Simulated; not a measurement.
# I2Pd2La4, a composed functional: a self-consistent calculation at fixed positions

Program: an electronic-structure code (development build), plane waves with its own PAW datasets. The cell is a known structure type with other elements put in, at an estimated volume. It was generated, and needn't be a real material.

## Input

Lengths are in Å, energies in eV and positions fractional. Keys for the starting density, mixing and convergence are left out.

```yaml
crystal:
  lattice:
    - [2.003008, 3.469308, 0.0]
    - [-2.003008, 3.469308, 0.0]
    - [0.0, 0.0, 22.919316]
  atoms:
    - { symbol: I, position: [0.3333, 0.3334, 0.75] }
    - { symbol: I, position: [0.6666, 0.6667, 0.25] }
    - { symbol: Pd, position: [0.0, 0.0, 0.0] }
    - { symbol: Pd, position: [0.0, 0.0, 0.5] }
    - { symbol: La, position: [0.3333, 0.3334, 0.0826] }
    - { symbol: La, position: [0.6666, 0.6667, 0.5826] }
    - { symbol: La, position: [0.3333, 0.3334, 0.4174] }
    - { symbol: La, position: [0.6667, 0.6667, 0.9174] }
kpoints:
  mp_grid: { grid: [5, 5, 1], shift: [0.0, 0.0, 0.5] }
magnetization:
  spin_polarized: false
scf:
  occupations: { method: fermi_dirac, width: 0.0107 }
  lower_state_search: "off"
hamiltonian:
  pseudopotentials: { kind: paw }
  xc:
    exchange: { pbe: { weight: 1.0, kappa: 1.152, mu: 0.2758 } }
    correlation: { pbe: { weight: 1.0, beta: 0.0517 } }
basis:
  ecutwfc: 420
```

## Result

- Free energy: -54503.6998 eV per cell, -6812.9625 eV per atom (its zero depends on the PAW datasets)
- Energy extrapolated to zero smearing: -54503.6961 eV per cell
- Valence electrons: 114
- k-points at the start of the run: 13
- Spin: not polarised

Electrons near each atom are the smooth valence density's integral over a sphere (radii in Å: I 1.40, Pd 1.40, La 1.40). The spheres may overlap, only waves up to 11 Å⁻¹ are summed, and the values aren't ionic charges.

| Atom | Electrons |
|---|---|
| I 1 | 15.03 |
| I 2 | 15.03 |
| Pd 3 | 17.35 |
| Pd 4 | 17.35 |
| La 5 | 8.20 |
| La 6 | 8.20 |
| La 7 | 8.20 |
| La 8 | 8.20 |

Long-wave Fourier components of the smooth valence density, as its integral over the cell times exp(-iG·r), in electrons:

| h k l | d, Å | Re | Im |
|---|---|---|---|
| 0 0 2 | 11.460 | 22.6 | 0.00 |
| 0 0 4 | 5.730 | 46.4 | 0.00 |
| 0 0 6 | 3.820 | -19.9 | 0.00 |
| 1 0 0 | 3.469 | 4.75 | -0.01 |
| 0 1 0 | 3.469 | 4.74 | 0.01 |
| 1 1 0 | 3.469 | 4.75 | 0.00 |
| 1 0 1 | 3.430 | 11.2 | 0.01 |
| 1 0 -1 | 3.430 | -11.2 | 0.00 |
| 0 1 1 | 3.430 | 11.2 | 0.00 |
| 0 1 -1 | 3.430 | -11.2 | 0.00 |
| 1 1 1 | 3.430 | -11.2 | 0.00 |
| 1 1 -1 | 3.430 | 11.2 | 0.00 |
| 1 0 2 | 3.321 | 31.4 | 0.00 |
| 1 0 -2 | 3.321 | 31.4 | 0.00 |

This state isn't known to be the ground state.
